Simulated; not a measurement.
# Ba2ZnN2, PBE: a self-consistent calculation at fixed positions

Program: an electronic-structure code (development build), plane waves with its own PAW datasets. The cell is strained, with displaced atoms. It was generated, and needn't be a real material.

## Input

Lengths are in Å, energies in eV and positions fractional. Keys for the starting density, mixing and convergence are left out.

```yaml
crystal:
  lattice:
    - [-0.053977, 4.255778, 0.048832]
    - [4.325492, -0.053977, 0.071139]
    - [2.023918, 2.024131, -6.447783]
  atoms:
    - { symbol: Ba, position: [0.374198, 0.328974, 0.306135] }
    - { symbol: Ba, position: [0.658683, 0.663073, 0.665177] }
    - { symbol: Zn, position: [0.000586, 0.019332, 0.00176] }
    - { symbol: "N", position: [0.15134, 0.135564, 0.740962] }
    - { symbol: "N", position: [0.867115, 0.871117, 0.300121] }
kpoints:
  mp_grid: { grid: [5, 4, 3], shift: [0.0, 0.0, 0.0] }
magnetization:
  spin_polarized: false
scf:
  occupations: { method: fermi_dirac }
  lower_state_search: "off"
hamiltonian:
  pseudopotentials: { kind: paw }
  xc: pbe
basis:
  ecutwfc: 420
```

## Result

- Free energy: -15987.9284 eV per cell, -3197.5857 eV per atom (its zero depends on the PAW datasets)
- Energy extrapolated to zero smearing: -15987.9278 eV per cell
- Valence electrons: 42
- k-points at the start of the run: 31
- Spin: not polarised

Electrons near each atom are the smooth valence density's integral over a sphere (radii in Å: Ba 1.40, Zn 1.40, N 1.02). The spheres may overlap, only waves up to 11 Å⁻¹ are summed, and the values aren't ionic charges.

| Atom | Electrons |
|---|---|
| Ba 1 | 7.37 |
| Ba 2 | 7.48 |
| Zn 3 | 12.12 |
| N 4 | 4.78 |
| N 5 | 4.71 |

Long-wave Fourier components of the smooth valence density, as its integral over the cell times exp(-iG·r), in electrons:

| h k l | d, Å | Re | Im |
|---|---|---|---|
| 0 0 1 | 6.504 | 2.57 | -0.44 |
| 0 1 0 | 4.144 | 10.1 | -1.39 |
| 1 0 0 | 4.072 | 8.41 | 0.39 |
| 0 1 1 | 4.061 | 8.66 | -2.80 |
| 1 0 1 | 4.015 | 10.5 | -1.17 |
| 0 0 2 | 3.252 | -3.24 | 0.79 |
| 0 1 -1 | 3.115 | 9.67 | -2.08 |
| 1 0 -1 | 3.073 | 9.04 | -1.72 |
| 1 -1 0 | 3.072 | 22.6 | -0.15 |
| 0 1 2 | 3.010 | 8.94 | 1.92 |
| 1 0 2 | 3.001 | 9.48 | 2.19 |
| 1 1 1 | 2.994 | 21.9 | -2.50 |
| 1 -1 1 | 2.785 | 3.76 | 1.11 |
| 1 -1 -1 | 2.770 | 4.62 | 1.23 |

This state isn't known to be the ground state.
